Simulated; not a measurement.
# Sb2BeNa2, PBE: a self-consistent calculation at fixed positions

Program: an electronic-structure code (development build), plane waves with its own PAW datasets. The cell is a crystal's, with a point defect. It was generated, and needn't be a real material.

## Input

Lengths are in Å, energies in eV and positions fractional. Keys for the starting density, mixing and convergence are left out.

```yaml
crystal:
  lattice:
    - [4.215987, -0.014665, 0.00905]
    - [-2.120694, 3.659045, -0.005143]
    - [0.020353, -0.001606, 9.409905]
  atoms:
    - { symbol: Sb, position: [0.319714, 0.654034, 0.249277] }
    - { symbol: Sb, position: [0.66293, 0.327682, 0.749267] }
    - { symbol: Be, position: [0.327635, 0.668453, 0.747495] }
    - { symbol: Na, position: [0.985832, 0.988699, 0.991368] }
    - { symbol: Na, position: [0.995941, 0.013521, 0.505569] }
kpoints:
  mp_grid: { grid: [5, 5, 2], shift: [0.5, 0.0, 0.0] }
magnetization:
  spin_polarized: false
scf:
  occupations: { method: fermi_dirac }
  lower_state_search: "off"
hamiltonian:
  pseudopotentials: { kind: paw }
  xc: pbe
basis:
  ecutwfc: 420
```

## Result

- Free energy: -16034.9391 eV per cell, -3206.9878 eV per atom (its zero depends on the PAW datasets)
- Energy extrapolated to zero smearing: -16034.9089 eV per cell
- Valence electrons: 50
- k-points at the start of the run: 26
- Spin: not polarised

Electrons near each atom are the smooth valence density's integral over a sphere (radii in Å: Sb 1.40, Be 1.31, Na 1.40). The spheres may overlap, only waves up to 11 Å⁻¹ are summed, and the values aren't ionic charges.

| Atom | Electrons |
|---|---|
| Sb 1 | 12.87 |
| Sb 2 | 13.27 |
| Be 3 | 1.76 |
| Na 4 | 8.20 |
| Na 5 | 8.20 |

Long-wave Fourier components of the smooth valence density, as its integral over the cell times exp(-iG·r), in electrons:

| h k l | d, Å | Re | Im |
|---|---|---|---|
| 0 0 1 | 9.410 | -0.04 | 2.54 |
| 0 0 2 | 4.705 | -9.48 | 0.04 |
| 1 -1 0 | 3.662 | 3.27 | 1.57 |
| 0 1 0 | 3.652 | 3.12 | -0.08 |
| 1 0 0 | 3.640 | 4.10 | -0.39 |
| 1 -1 1 | 3.417 | 16.3 | -0.45 |
| 1 -1 -1 | 3.408 | -16.2 | -0.71 |
| 0 1 -1 | 3.405 | -16.1 | -0.03 |
| 0 1 1 | 3.404 | 16.1 | 2.34 |
| 1 0 1 | 3.399 | -16.7 | -0.31 |
| 1 0 -1 | 3.391 | 16.6 | 1.05 |
| 0 0 3 | 3.137 | -0.02 | 0.90 |
| 1 -1 2 | 2.895 | 22.0 | 0.85 |
| 0 1 -2 | 2.885 | 22.1 | -0.23 |

This state isn't known to be the ground state.
